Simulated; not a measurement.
# NaHGaCa, ωPBEh: a self-consistent calculation at fixed positions

Program: an electronic-structure code (development build), plane waves with its own PAW datasets. The cell is a known structure type with other elements put in, then strained and with its atoms displaced. It was generated, and needn't be a real material.

## Input

Lengths are in Å, energies in eV and positions fractional. Keys for the starting density, mixing and convergence are left out.

```yaml
crystal:
  lattice:
    - [2.142948, 3.721363, -0.034591]
    - [-2.066817, 3.677408, -0.015012]
    - [-0.022639, -0.033113, 4.875971]
  atoms:
    - { symbol: Na, position: [0.694262, 0.651609, 0.57047] }
    - { symbol: H, position: [0.638709, 0.667157, 0.93135] }
    - { symbol: Ga, position: [0.336133, 0.31269, 0.432527] }
    - { symbol: Ca, position: [0.978472, 0.031837, 0.997889] }
kpoints:
  mp_grid: { grid: [3, 3, 3], shift: [0, 0, 0] }
magnetization:
  spin_polarized: false
scf:
  occupations: { method: fermi_dirac }
hamiltonian:
  pseudopotentials: { kind: paw }
  xc: wpbeh
basis:
  ecutwfc: 420
```

## Result

The hybrid ran on the mesh above. Its free energy and density were then corrected to a 5×5×4 mesh, by adding the change that a PBE run showed between the two meshes.

- Free energy: -7103.9123 eV per cell, -1775.9781 eV per atom (its zero depends on the PAW datasets)
- Valence electrons: 33
- k-points at the start of the run: 14
- Spin: not polarised

Electrons near each atom are the smooth valence density's integral over a sphere (radii in Å: Na 1.40, H 0.66, Ga 1.40, Ca 1.40). The spheres may overlap, only waves up to 11 Å⁻¹ are summed, and the values aren't ionic charges.

| Atom | Electrons |
|---|---|
| Na 1 | 8.74 |
| H 2 | 0.65 |
| Ga 3 | 11.89 |
| Ca 4 | 8.38 |

Long-wave Fourier components of the smooth valence density, as its integral over the cell times exp(-iG·r), in electrons:

| h k l | d, Å | Re | Im |
|---|---|---|---|
| 0 0 1 | 4.875 | -8.68 | -0.75 |
| 1 1 0 | 3.699 | -3.84 | 0.93 |
| 1 0 0 | 3.691 | -1.76 | -0.34 |
| 0 1 0 | 3.626 | -2.10 | -3.94 |
| 1 1 -1 | 2.966 | 7.83 | -3.23 |
| 1 0 -1 | 2.964 | 17.3 | 1.92 |
| 1 1 1 | 2.928 | 18.9 | -2.12 |
| 1 0 1 | 2.922 | 5.07 | 3.41 |
| 0 1 1 | 2.911 | 5.52 | 1.85 |
| 0 1 -1 | 2.908 | 17.4 | 2.52 |
| 0 0 2 | 2.438 | 14.2 | 1.95 |
| 2 1 0 | 2.147 | 17.2 | -0.23 |
| 1 2 0 | 2.109 | 16.9 | 0.91 |
| 1 -1 0 | 2.104 | 16.7 | -1.16 |

This state isn't known to be the ground state.
